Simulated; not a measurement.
# Ga, PBE: a self-consistent calculation at fixed positions

Program: an electronic-structure code (development build), plane waves with its own PAW datasets. The system is an isolated atom, molecule or cluster in a periodic box.

## Input

Lengths are in Å, energies in eV and positions fractional. Keys for the starting density, mixing and convergence are left out.

```yaml
crystal:
  lattice:
    - [8.305493, 0.0, 0.0]
    - [0.0, 8.93514, 0.0]
    - [0.0, 0.0, 8.484466]
  atoms:
    - { symbol: Ga, position: [0.225883, 0.222642, 0.000902] }
kpoints:
  mp_grid: { grid: [1, 1, 1], shift: [0.0, 0.0, 0.0] }
magnetization:
  spin_polarized: false
scf:
  occupations: { method: fermi_dirac }
  lower_state_search: "off"
hamiltonian:
  pseudopotentials: { kind: paw }
  xc: pbe
basis:
  ecutwfc: 420
```

## Result

- Free energy: -3780.3559 eV per cell, -3780.3559 eV per atom (its zero depends on the PAW datasets)
- Energy extrapolated to zero smearing: -3780.2209 eV per cell
- Valence electrons: 13
- k-points at the start of the run: 1
- Spin: not polarised

Electrons near each atom are the smooth valence density's integral over a sphere (radii in Å: Ga 1.40). The spheres may overlap, only waves up to 11 Å⁻¹ are summed, and the values aren't ionic charges.

| Atom | Electrons |
|---|---|
| Ga 1 | 11.50 |

Long-wave Fourier components of the smooth valence density, as its integral over the cell times exp(-iG·r), in electrons:

| h k l | d, Å | Re | Im |
|---|---|---|---|
| 0 1 0 | 8.935 | 2.10 | -12.1 |
| 0 0 1 | 8.485 | 12.2 | -0.07 |
| 1 0 0 | 8.306 | 1.84 | -12.0 |
| 0 1 1 | 6.153 | 1.92 | -11.4 |
| 0 1 -1 | 6.153 | 2.05 | -11.4 |
| 1 1 0 | 6.083 | -11.0 | -3.67 |
| 1 -1 0 | 6.083 | 11.6 | -0.24 |
| 1 0 1 | 5.935 | 1.67 | -11.4 |
| 1 0 -1 | 5.935 | 1.80 | -11.4 |
| 1 1 1 | 4.944 | -10.5 | -3.44 |
| 1 1 -1 | 4.944 | -10.4 | -3.55 |
| 1 -1 1 | 4.944 | 11.0 | -0.29 |
| 1 -1 -1 | 4.944 | 11.0 | -0.16 |
| 0 2 0 | 4.468 | -10.0 | -3.59 |

This state isn't known to be the ground state.
